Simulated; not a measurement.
# KCl, PBE: a self-consistent calculation at fixed positions

Program: an electronic-structure code (development build), plane waves with its own PAW datasets. The cell is a known structure type with other elements put in, at an estimated volume. It was generated, and needn't be a real material.

## Input

Lengths are in Å, energies in eV and positions fractional. Keys for the starting density, mixing and convergence are left out.

```yaml
crystal:
  lattice:
    - [0.0, 3.108378, 3.108378]
    - [3.108378, 0.0, 3.108378]
    - [3.108378, 3.108378, 0.0]
  atoms:
    - { symbol: K, position: [0.0, 0.0, 0.0] }
    - { symbol: Cl, position: [0.5, 0.5, 0.5] }
kpoints:
  mp_grid: { grid: [5, 5, 5], shift: [0.0, 0.0, 0.0] }
magnetization:
  spin_polarized: false
scf:
  occupations: { method: fermi_dirac, width: 0.0806 }
  lower_state_search: "off"
hamiltonian:
  pseudopotentials: { kind: paw }
  xc: pbe
basis:
  ecutwfc: 420
```

## Result

- Free energy: -2621.2042 eV per cell, -1310.6021 eV per atom (its zero depends on the PAW datasets)
- Energy extrapolated to zero smearing: -2621.2042 eV per cell
- Valence electrons: 16
- k-points at the start of the run: 10
- Spin: not polarised

Electrons near each atom are the smooth valence density's integral over a sphere (radii in Å: K 1.40, Cl 1.28). The spheres may overlap, only waves up to 11 Å⁻¹ are summed, and the values aren't ionic charges.

| Atom | Electrons |
|---|---|
| K 1 | 7.84 |
| Cl 2 | 6.24 |

Long-wave Fourier components of the smooth valence density, as its integral over the cell times exp(-iG·r), in electrons:

| h k l | d, Å | Re | Im |
|---|---|---|---|
| 1 1 1 | 3.589 | 1.38 | 0.00 |
| 0 1 0 | 3.589 | 1.38 | 0.00 |
| 1 0 0 | 3.589 | 1.38 | 0.00 |
| 0 0 1 | 3.589 | 1.38 | 0.00 |
| 0 1 1 | 3.108 | 8.99 | 0.00 |
| 1 0 1 | 3.108 | 8.99 | 0.00 |
| 1 1 0 | 3.108 | 8.99 | 0.00 |
| 0 1 -1 | 2.198 | 5.32 | 0.00 |
| 1 0 -1 | 2.198 | 5.32 | 0.00 |
| 1 1 2 | 2.198 | 5.32 | 0.00 |
| 1 2 1 | 2.198 | 5.32 | 0.00 |
| 1 -1 0 | 2.198 | 5.32 | 0.00 |
| 2 1 1 | 2.198 | 5.32 | 0.00 |
| 0 1 2 | 1.874 | 1.54 | 0.00 |

This state isn't known to be the ground state.
